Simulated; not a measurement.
# KBiPt3, r2SCAN: a self-consistent calculation at fixed positions

Program: an electronic-structure code (development build), plane waves with its own PAW datasets. The cell is a known structure type with other elements put in, at an estimated volume. It was generated, and needn't be a real material.

## Input

Lengths are in Å, energies in eV and positions fractional. Keys for the starting density, mixing and convergence are left out.

```yaml
crystal:
  lattice:
    - [4.564677, 0.0, 0.0]
    - [0.0, 4.564677, 0.0]
    - [0.0, 0.0, 4.564677]
  atoms:
    - { symbol: K, position: [0.0, 0.0, 0.0] }
    - { symbol: Bi, position: [0.5, 0.5, 0.5] }
    - { symbol: Pt, position: [0.5, 0.5, 0.0] }
    - { symbol: Pt, position: [0.0, 0.5, 0.5] }
    - { symbol: Pt, position: [0.5, 0.0, 0.5] }
kpoints:
  mp_grid: { grid: [4, 4, 4], shift: [0.0, 0.0, 0.0] }
magnetization:
  spin_polarized: false
scf:
  occupations: { method: fermi_dirac, width: 0.1178 }
  lower_state_search: "off"
hamiltonian:
  pseudopotentials: { kind: paw }
  xc: r2scan
basis:
  ecutwfc: 500
```

## Result

- Free energy: -51555.5050 eV per cell, -10311.1010 eV per atom (its zero depends on the PAW datasets)
- Energy extrapolated to zero smearing: -51555.4488 eV per cell
- Valence electrons: 78
- k-points at the start of the run: 10
- Spin: not polarised

Electrons near each atom are the smooth valence density's integral over a sphere (radii in Å: K 1.40, Bi 1.40, Pt 1.40). The spheres may overlap, only waves up to 11 Å⁻¹ are summed, and the values aren't ionic charges.

| Atom | Electrons |
|---|---|
| K 1 | 7.96 |
| Bi 2 | 14.64 |
| Pt 3 | 17.52 |
| Pt 4 | 17.52 |
| Pt 5 | 17.52 |

Long-wave Fourier components of the smooth valence density, as its integral over the cell times exp(-iG·r), in electrons:

| h k l | d, Å | Re | Im |
|---|---|---|---|
| 0 0 1 | 4.565 | -18.6 | 0.00 |
| 0 1 0 | 4.565 | -18.6 | 0.00 |
| 1 0 0 | 4.565 | -18.6 | 0.00 |
| 0 1 1 | 3.228 | 2.13 | 0.00 |
| 0 1 -1 | 3.228 | 2.13 | 0.00 |
| 1 0 1 | 3.228 | 2.13 | 0.00 |
| 1 0 -1 | 3.228 | 2.13 | 0.00 |
| 1 1 0 | 3.228 | 2.13 | 0.00 |
| 1 -1 0 | 3.228 | 2.13 | 0.00 |
| 1 1 1 | 2.635 | 26.4 | 0.00 |
| 1 1 -1 | 2.635 | 26.4 | 0.00 |
| 1 -1 1 | 2.635 | 26.4 | 0.00 |
| 1 -1 -1 | 2.635 | 26.4 | 0.00 |
| 0 0 2 | 2.282 | 33.1 | 0.00 |

This state isn't known to be the ground state.
